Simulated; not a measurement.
# Cu2, LDA with spin-orbit coupling: a self-consistent calculation at fixed positions

Program: an electronic-structure code (development build), plane waves with its own PAW datasets. The cell is a known structure type with other elements put in, at an estimated volume. It was generated, and needn't be a real material.

## Input

Lengths are in Å, energies in eV and positions fractional. Keys for the starting density, mixing and convergence are left out.

```yaml
crystal:
  lattice:
    - [1.423626, 2.465789, 0.0]
    - [-1.423626, 2.465789, 0.0]
    - [0.0, 0.0, 4.522789]
  atoms:
    - { symbol: Cu, position: [0.33333, 0.33334, 0.25], spin: 1, spin_axis: [0.0, 0.0, 1.0] }
    - { symbol: Cu, position: [0.66666, 0.66667, 0.75], spin: 1, spin_axis: [0.0, 0.0, 1.0] }
kpoints:
  mp_grid: { grid: [7, 7, 4], shift: [0.0, 0.0, 0.5] }
magnetization:
  noncollinear: true
  spin_orbit: true
scf:
  occupations: { method: gaussian, width: 0.0125 }
hamiltonian:
  pseudopotentials: { kind: paw_fr }
  xc: lda
basis:
  ecutwfc: 420
```

## Result

- Free energy: -13110.9134 eV per cell, -6555.4567 eV per atom (its zero depends on the PAW datasets)
- Energy extrapolated to zero smearing: -13110.9132 eV per cell
- Valence electrons: 38
- k-points at the start of the run: 16
- Spin: spinor wavefunctions
- Total spin moment of the cell: about (0.0, 0.0, 0.0) μB

Electrons near each atom are the smooth valence density's integral over a sphere (radii in Å: Cu 1.40). The spheres may overlap, only waves up to 11 Å⁻¹ are summed, and the values aren't ionic charges. The spin moments are the program's own, under a smooth weight round each atom that overlaps its neighbours', so an atom can show some of a neighbour's spin and they needn't add up to the total.

| Atom | Electrons | Spin moment (x, y, z), μB |
|---|---|---|
| Cu 1 | 18.14 | 0.00, 0.00, 0.01 |
| Cu 2 | 18.14 | 0.00, 0.00, 0.01 |

Long-wave Fourier components of the smooth valence density, as its integral over the cell times exp(-iG·r), in electrons:

| h k l | d, Å | Re | Im |
|---|---|---|---|
| 1 1 0 | 2.466 | -13.1 | 0.00 |
| 0 1 0 | 2.466 | -13.1 | 0.00 |
| 1 0 0 | 2.466 | -13.1 | 0.00 |
| 0 0 2 | 2.261 | -24.8 | 0.00 |
| 1 1 1 | 2.165 | 20.9 | 0.00 |
| 1 1 -1 | 2.165 | -20.9 | 0.00 |
| 0 1 1 | 2.165 | -20.9 | 0.00 |
| 0 1 -1 | 2.165 | 20.9 | 0.00 |
| 1 0 1 | 2.165 | -20.9 | 0.00 |
| 1 0 -1 | 2.165 | 20.9 | 0.00 |
| 1 1 2 | 1.667 | 9.69 | 0.00 |
| 1 1 -2 | 1.667 | 9.69 | 0.00 |
| 0 1 2 | 1.667 | 9.69 | 0.00 |
| 0 1 -2 | 1.667 | 9.69 | 0.00 |

This state isn't known to be the ground state.
